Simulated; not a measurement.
# Mg4Na4Sb4, PBE: a self-consistent calculation at fixed positions

Program: an electronic-structure code (development build), plane waves with its own PAW datasets. The cell is strained, with displaced atoms. It was generated, and needn't be a real material.

## Input

Lengths are in Å, energies in eV and positions fractional. Keys for the starting density, mixing and convergence are left out.

```yaml
crystal:
  lattice:
    - [4.652425, 0.123859, -7.669135]
    - [0.037291, 4.54388, -0.052722]
    - [4.800803, -0.049276, 7.759502]
  atoms:
    - { symbol: Mg, position: [0.988062, 0.971859, 0.993496] }
    - { symbol: Mg, position: [0.487713, 0.995285, 0.490606] }
    - { symbol: Mg, position: [0.186622, 0.489076, 0.205246] }
    - { symbol: Mg, position: [0.712654, 0.493195, 0.721822] }
    - { symbol: Na, position: [0.363606, 0.984395, 0.080441] }
    - { symbol: Na, position: [0.954761, 0.927617, 0.560042] }
    - { symbol: Na, position: [0.318145, 0.429165, 0.687031] }
    - { symbol: Na, position: [0.824443, 0.507813, 0.138996] }
    - { symbol: Sb, position: [0.145926, 0.921545, 0.32797] }
    - { symbol: Sb, position: [0.605569, 0.996997, 0.824227] }
    - { symbol: Sb, position: [0.125742, 0.546248, 0.895184] }
    - { symbol: Sb, position: [0.644759, 0.546425, 0.380835] }
kpoints:
  mp_grid: { grid: [3, 4, 3], shift: [0.0, 0.0, 0.0] }
magnetization:
  spin_polarized: false
scf:
  occupations: { method: fermi_dirac }
  lower_state_search: "off"
hamiltonian:
  pseudopotentials: { kind: paw }
  xc: pbe
basis:
  ecutwfc: 420
```

## Result

- Free energy: -39582.3024 eV per cell, -3298.5252 eV per atom (its zero depends on the PAW datasets)
- Energy extrapolated to zero smearing: -39582.2821 eV per cell
- Valence electrons: 136
- k-points at the start of the run: 19
- Spin: not polarised

Electrons near each atom are the smooth valence density's integral over a sphere (radii in Å: Mg 1.40, Na 1.40, Sb 1.40). The spheres may overlap, only waves up to 11 Å⁻¹ are summed, and the values aren't ionic charges.

| Atom | Electrons |
|---|---|
| Mg 1 | 9.03 |
| Mg 2 | 8.96 |
| Mg 3 | 9.26 |
| Mg 4 | 8.93 |
| Na 5 | 8.29 |
| Na 6 | 8.21 |
| Na 7 | 8.24 |
| Na 8 | 8.23 |
| Sb 9 | 13.38 |
| Sb 10 | 13.26 |
| Sb 11 | 13.30 |
| Sb 12 | 13.13 |

Long-wave Fourier components of the smooth valence density, as the integral over the cell of the density times exp(-iG·r), in electrons:

| h k l | d, Å | Re | Im |
|---|---|---|---|
| 0 0 1 | 8.129 | 3.17 | -0.47 |
| 1 0 0 | 7.989 | 3.00 | -4.99 |
| 1 0 -1 | 7.712 | 28.5 | 1.11 |
| 1 0 1 | 4.726 | 3.73 | -17.6 |
| 1 0 -2 | 4.553 | 8.65 | 4.47 |
| 0 1 0 | 4.543 | -0.58 | 14.5 |
| 2 0 -1 | 4.480 | -2.60 | -4.29 |
| 0 0 2 | 4.065 | -4.72 | 10.7 |
| 2 0 0 | 3.995 | -3.91 | -27.1 |
| 1 1 0 | 3.994 | -4.10 | 2.07 |
| 0 1 1 | 3.969 | 3.69 | -2.01 |
| 0 1 -1 | 3.962 | -9.80 | -2.01 |
| 1 1 -1 | 3.954 | 12.4 | 19.0 |
| 1 -1 0 | 3.906 | -3.97 | -14.6 |

This state isn't known to be the ground state.
